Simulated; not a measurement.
# Ti10Sn4Fe2, r2SCAN: a self-consistent calculation at fixed positions

Program: an electronic-structure code (development build), plane waves with its own PAW datasets. The cell is a known structure type with other elements put in, at an estimated volume. It was generated, and needn't be a real material.

## Input

Lengths are in Å, energies in eV and positions fractional. Keys for the starting density, mixing and convergence are left out.

```yaml
crystal:
  lattice:
    - [0.0, 0.0, 5.120106]
    - [5.128012, -5.128012, 2.560053]
    - [5.128012, 5.128012, -2.560053]
  atoms:
    - { symbol: Ti, position: [0.75, 0.5, 0.5] }
    - { symbol: Ti, position: [0.25, 0.5, 0.5] }
    - { symbol: Sn, position: [0.6608, 0.5, 0.8216] }
    - { symbol: Sn, position: [0.1608, 0.1784, 0.5] }
    - { symbol: Sn, position: [0.3392, 0.5, 0.1784] }
    - { symbol: Sn, position: [0.8392, 0.8216, 0.5] }
    - { symbol: Ti, position: [0.2204, 0.8541, 0.2949] }
    - { symbol: Ti, position: [0.0745, 0.7051, 0.8541] }
    - { symbol: Ti, position: [0.7796, 0.1459, 0.7051] }
    - { symbol: Ti, position: [0.9255, 0.2949, 0.1459] }
    - { symbol: Ti, position: [0.2796, 0.2949, 0.8541] }
    - { symbol: Ti, position: [0.4255, 0.8541, 0.7051] }
    - { symbol: Ti, position: [0.7204, 0.7051, 0.1459] }
    - { symbol: Ti, position: [0.5745, 0.1459, 0.2949] }
    - { symbol: Fe, position: [0.25, 0.0, 0.0] }
    - { symbol: Fe, position: [0.75, 0.0, 0.0] }
kpoints:
  mp_grid: { grid: [4, 3, 3], shift: [0.0, 0.0, 0.0] }
magnetization:
  spin_polarized: false
scf:
  occupations: { method: fermi_dirac }
  lower_state_search: "off"
hamiltonian:
  pseudopotentials: { kind: paw }
  xc: r2scan
basis:
  ecutwfc: 500
```

## Result

- Free energy: -58172.6984 eV per cell, -3635.7936 eV per atom (its zero depends on the PAW datasets)
- Energy extrapolated to zero smearing: -58172.3526 eV per cell
- Valence electrons: 208
- k-points at the start of the run: 14
- Spin: not polarised

Electrons near each atom are the smooth valence density's integral over a sphere (radii in Å: Ti 1.40, Sn 1.40, Fe 1.40). The spheres may overlap, only waves up to 11 Å⁻¹ are summed, and the values aren't ionic charges.

| Atom | Electrons |
|---|---|
| Ti 1 | 11.19 |
| Ti 2 | 11.19 |
| Sn 3 | 12.75 |
| Sn 4 | 12.75 |
| Sn 5 | 12.75 |
| Sn 6 | 12.75 |
| Ti 7 | 10.87 |
| Ti 8 | 10.87 |
| Ti 9 | 10.87 |
| Ti 10 | 10.87 |
| Ti 11 | 10.87 |
| Ti 12 | 10.87 |
| Ti 13 | 10.87 |
| Ti 14 | 10.87 |
| Fe 15 | 15.79 |
| Fe 16 | 15.79 |

Long-wave Fourier components of the smooth valence density, as its integral over the cell times exp(-iG·r), in electrons:

| h k l | d, Å | Re | Im |
|---|---|---|---|
| 0 0 1 | 7.252 | 8.45 | 0.00 |
| 0 1 0 | 7.252 | 8.45 | 0.00 |
| 0 1 1 | 5.128 | 15.2 | 0.00 |
| 0 1 -1 | 5.128 | 15.2 | 0.00 |
| 0 0 2 | 3.626 | 12.2 | 0.00 |
| 0 2 0 | 3.626 | 12.2 | 0.00 |
| 1 0 1 | 3.416 | -7.65 | 0.00 |
| 1 0 -2 | 3.416 | 7.66 | 0.00 |
| 1 1 1 | 3.416 | 7.65 | 0.00 |
| 1 1 -2 | 3.416 | -7.65 | 0.00 |
| 1 2 0 | 3.416 | -7.66 | 0.00 |
| 1 2 -1 | 3.416 | 7.65 | 0.00 |
| 1 -1 0 | 3.416 | 7.65 | 0.00 |
| 1 -1 -1 | 3.416 | -7.65 | 0.00 |

This state isn't known to be the ground state.
